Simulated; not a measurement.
# BaMg2PtO5, PBEsol: a self-consistent calculation at fixed positions

Program: an electronic-structure code (development build), plane waves with its own PAW datasets. The cell is a known structure type with other elements put in, then strained and with its atoms displaced. It was generated, and needn't be a real material.

## Input

Lengths are in Å, energies in eV and positions fractional. Keys for the starting density, mixing and convergence are left out.

```yaml
crystal:
  lattice:
    - [-0.022469, 5.484994, -0.131864]
    - [3.649588, -0.014685, 0.063537]
    - [1.717919, 2.864878, -5.666867]
  atoms:
    - { symbol: Ba, position: [0.543861, 0.054708, 0.978768] }
    - { symbol: Mg, position: [0.149421, 0.234562, 0.630626] }
    - { symbol: Mg, position: [0.82816, 0.814626, 0.384653] }
    - { symbol: Pt, position: [0.997023, 0.451482, 0.991796] }
    - { symbol: O, position: [0.395647, 0.670645, 0.693979] }
    - { symbol: O, position: [0.909521, 0.636014, 0.695908] }
    - { symbol: O, position: [0.618904, 0.376352, 0.268846] }
    - { symbol: O, position: [0.093348, 0.331695, 0.287465] }
    - { symbol: O, position: [0.033419, 0.962984, 0.991648] }
kpoints:
  mp_grid: { grid: [4, 5, 3], shift: [0.5, 0.0, 0.0] }
magnetization:
  spin_polarized: false
scf:
  occupations: { method: fermi_dirac, width: 0.0922 }
  lower_state_search: "off"
hamiltonian:
  pseudopotentials: { kind: paw }
  xc: pbesol
basis:
  ecutwfc: 420
```

## Result

- Free energy: -24876.1830 eV per cell, -2764.0203 eV per atom (its zero depends on the PAW datasets)
- Energy extrapolated to zero smearing: -24876.1730 eV per cell
- Valence electrons: 78
- k-points at the start of the run: 30
- Spin: not polarised

Electrons near each atom are the smooth valence density's integral over a sphere (radii in Å: Ba 1.40, Mg 1.40, Pt 1.40, O 0.95). The spheres may overlap, only waves up to 11 Å⁻¹ are summed, and the values aren't ionic charges.

| Atom | Electrons |
|---|---|
| Ba 1 | 7.49 |
| Mg 2 | 9.38 |
| Mg 3 | 9.11 |
| Pt 4 | 17.96 |
| O 5 | 5.57 |
| O 6 | 5.65 |
| O 7 | 5.61 |
| O 8 | 5.57 |
| O 9 | 6.01 |

Long-wave Fourier components of the smooth valence density, as its integral over the cell times exp(-iG·r), in electrons:

| h k l | d, Å | Re | Im |
|---|---|---|---|
| 0 0 1 | 5.625 | 9.53 | 2.16 |
| 1 0 1 | 5.020 | 17.6 | 1.43 |
| 1 0 0 | 4.838 | 23.2 | 1.78 |
| 0 1 0 | 3.505 | -10.4 | -4.30 |
| 0 1 1 | 3.436 | -7.12 | -6.03 |
| 1 0 2 | 3.165 | -0.42 | 1.63 |
| 1 -1 0 | 3.046 | 2.52 | 3.87 |
| 1 0 -1 | 3.030 | -3.32 | -1.24 |
| 1 1 1 | 3.027 | 4.57 | -4.00 |
| 0 0 2 | 2.813 | 2.79 | -0.25 |
| 1 -1 1 | 2.742 | -20.1 | -4.28 |
| 2 0 1 | 2.740 | 12.1 | -1.09 |
| 1 1 0 | 2.668 | -15.9 | -2.95 |
| 1 1 2 | 2.663 | -16.7 | 0.54 |

This state isn't known to be the ground state.
